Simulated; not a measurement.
# Ni2Na4O4, BLYP: a self-consistent calculation at fixed positions

Program: an electronic-structure code (development build), plane waves with its own PAW datasets. The cell is disordered. It was generated, and needn't be a real material.

## Input

Lengths are in Å, energies in eV and positions fractional. Keys for the starting density, mixing and convergence are left out.

```yaml
crystal:
  lattice:
    - [5.005612, 0.262815, -0.016725]
    - [-0.483621, 5.20242, -0.270164]
    - [0.502803, -0.924078, 4.755347]
  atoms:
    - { symbol: Ni, position: [0.116918, 0.734903, 0.474572] }
    - { symbol: Ni, position: [0.2706, 0.2758, 0.053751] }
    - { symbol: Na, position: [0.78421, 0.098154, 0.097608] }
    - { symbol: Na, position: [0.362859, 0.737229, 0.992642] }
    - { symbol: Na, position: [0.94666, 0.311162, 0.654986] }
    - { symbol: Na, position: [0.570553, 0.554191, 0.43763] }
    - { symbol: O, position: [0.147103, 0.043595, 0.295982] }
    - { symbol: O, position: [0.547244, 0.00816, 0.62647] }
    - { symbol: O, position: [0.80688, 0.905563, 0.429757] }
    - { symbol: O, position: [0.376726, 0.263706, 0.654321] }
kpoints:
  mp_grid: { grid: [4, 4, 4], shift: [0.5, 0.5, 0.5] }
magnetization:
  spin_polarized: false
scf:
  occupations: { method: fermi_dirac }
  lower_state_search: "off"
hamiltonian:
  pseudopotentials: { kind: paw }
  xc: blyp
basis:
  ecutwfc: 420
```

## Result

- Free energy: -19921.5638 eV per cell, -1992.1564 eV per atom (its zero depends on the PAW datasets)
- Energy extrapolated to zero smearing: -19921.4640 eV per cell
- Valence electrons: 96
- k-points at the start of the run: 32
- Spin: not polarised

Electrons near each atom are the smooth valence density's integral over a sphere (radii in Å: Ni 1.38, Na 1.40, O 0.95). The spheres may overlap, only waves up to 11 Å⁻¹ are summed, and the values aren't ionic charges.

| Atom | Electrons |
|---|---|
| Ni 1 | 17.73 |
| Ni 2 | 17.78 |
| Na 3 | 8.59 |
| Na 4 | 8.60 |
| Na 5 | 8.70 |
| Na 6 | 8.73 |
| O 7 | 5.65 |
| O 8 | 5.60 |
| O 9 | 5.67 |
| O 10 | 5.59 |

Long-wave Fourier components of the smooth valence density, as its integral over the cell times exp(-iG·r), in electrons:

| h k l | d, Å | Re | Im |
|---|---|---|---|
| 0 1 0 | 5.067 | 5.89 | -5.36 |
| 1 0 0 | 4.991 | 3.07 | -20.9 |
| 0 0 1 | 4.701 | -11.3 | -7.86 |
| 0 1 -1 | 3.968 | -2.49 | -17.4 |
| 1 -1 0 | 3.589 | 5.38 | 4.78 |
| 1 0 1 | 3.573 | -14.0 | -13.8 |
| 1 1 0 | 3.524 | 3.45 | 10.0 |
| 1 0 -1 | 3.289 | -7.81 | -5.98 |
| 1 -1 1 | 3.241 | 7.00 | 3.31 |
| 0 1 1 | 3.088 | 7.93 | -25.6 |
| 1 1 -1 | 2.986 | -13.6 | 3.09 |
| 1 1 1 | 2.678 | -6.13 | -11.6 |
| 1 -1 -1 | 2.577 | 10.4 | 27.1 |
| 0 2 0 | 2.533 | -22.8 | -2.87 |

This state isn't known to be the ground state.
